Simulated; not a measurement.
# AgF11PdTm2, a composed functional: a self-consistent calculation at fixed positions

Program: an electronic-structure code (development build), plane waves with its own PAW datasets. The cell is a known structure type with other elements put in, at an estimated volume. It was generated, and needn't be a real material.

## Input

Lengths are in Å, energies in eV and positions fractional. Keys for the starting density, mixing and convergence are left out.

```yaml
crystal:
  lattice:
    - [4.779037, 3.572907, 0.0]
    - [4.779037, -3.572907, 0.0]
    - [3.461646, 0.0, -7.183152]
  atoms:
    - { symbol: Ag, position: [0.0, 0.0, 0.0] }
    - { symbol: F, position: [0.233, 0.8, 0.6902] }
    - { symbol: F, position: [0.2, 0.767, 0.3098] }
    - { symbol: F, position: [0.767, 0.2, 0.3098] }
    - { symbol: F, position: [0.8, 0.233, 0.6902] }
    - { symbol: Pd, position: [0.0, 0.0, 0.5] }
    - { symbol: F, position: [0.2777, 0.2777, 0.8882] }
    - { symbol: F, position: [0.7223, 0.7223, 0.1118] }
    - { symbol: F, position: [0.3369, 0.6631, 0.0] }
    - { symbol: F, position: [0.6631, 0.3369, 0.0] }
    - { symbol: Tm, position: [0.5068, 0.5068, 0.7637] }
    - { symbol: Tm, position: [0.4932, 0.4932, 0.2363] }
    - { symbol: F, position: [0.2556, 0.2556, 0.3457] }
    - { symbol: F, position: [0.7444, 0.7444, 0.6543] }
    - { symbol: F, position: [0.5, 0.5, 0.5] }
kpoints:
  mp_grid: { grid: [4, 4, 3], shift: [0.0, 0.0, 0.5] }
magnetization:
  spin_polarized: false
scf:
  occupations: { method: fermi_dirac }
  lower_state_search: standard
hamiltonian:
  pseudopotentials: { kind: paw }
  xc: { exchange: r2scan, correlation: pbesol }
basis:
  ecutwfc: 500
```

## Result

- Free energy: -49404.6049 eV per cell, -3293.6403 eV per atom (its zero depends on the PAW datasets)
- Energy extrapolated to zero smearing: -49404.3485 eV per cell
- Valence electrons: 160
- k-points at the start of the run: 17
- Spin: not polarised

Electrons near each atom are the smooth valence density's integral over a sphere (radii in Å: Ag 1.40, F 0.96, Pd 1.40, Tm 1.40). The spheres may overlap, only waves up to 11 Å⁻¹ are summed, and the values aren't ionic charges.

| Atom | Electrons |
|---|---|
| Ag 1 | 17.56 |
| F 2 | 6.72 |
| F 3 | 6.72 |
| F 4 | 6.72 |
| F 5 | 6.72 |
| Pd 6 | 16.61 |
| F 7 | 6.74 |
| F 8 | 6.74 |
| F 9 | 6.78 |
| F 10 | 6.78 |
| Tm 11 | 21.22 |
| Tm 12 | 21.22 |
| F 13 | 6.72 |
| F 14 | 6.72 |
| F 15 | 6.80 |

Long-wave Fourier components of the smooth valence density, as its integral over the cell times exp(-iG·r), in electrons:

| h k l | d, Å | Re | Im |
|---|---|---|---|
| 0 0 1 | 7.183 | 4.24 | 0.00 |
| 0 1 0 | 5.499 | -18.5 | 0.00 |
| 1 0 0 | 5.499 | -18.5 | 0.00 |
| 0 1 1 | 5.102 | -9.34 | 0.00 |
| 1 0 1 | 5.102 | -9.34 | 0.00 |
| 1 1 1 | 4.701 | 5.61 | 0.00 |
| 1 1 0 | 4.305 | 84.6 | 0.00 |
| 0 1 -1 | 3.878 | -1.98 | 0.00 |
| 1 0 -1 | 3.878 | -1.98 | 0.00 |
| 1 1 2 | 3.644 | -11.0 | 0.00 |
| 0 0 2 | 3.592 | -8.49 | 0.00 |
| 1 -1 0 | 3.573 | 63.2 | 0.00 |
| 0 1 2 | 3.481 | 65.3 | 0.00 |
| 1 0 2 | 3.481 | 65.3 | 0.00 |

This state isn't known to be the ground state.
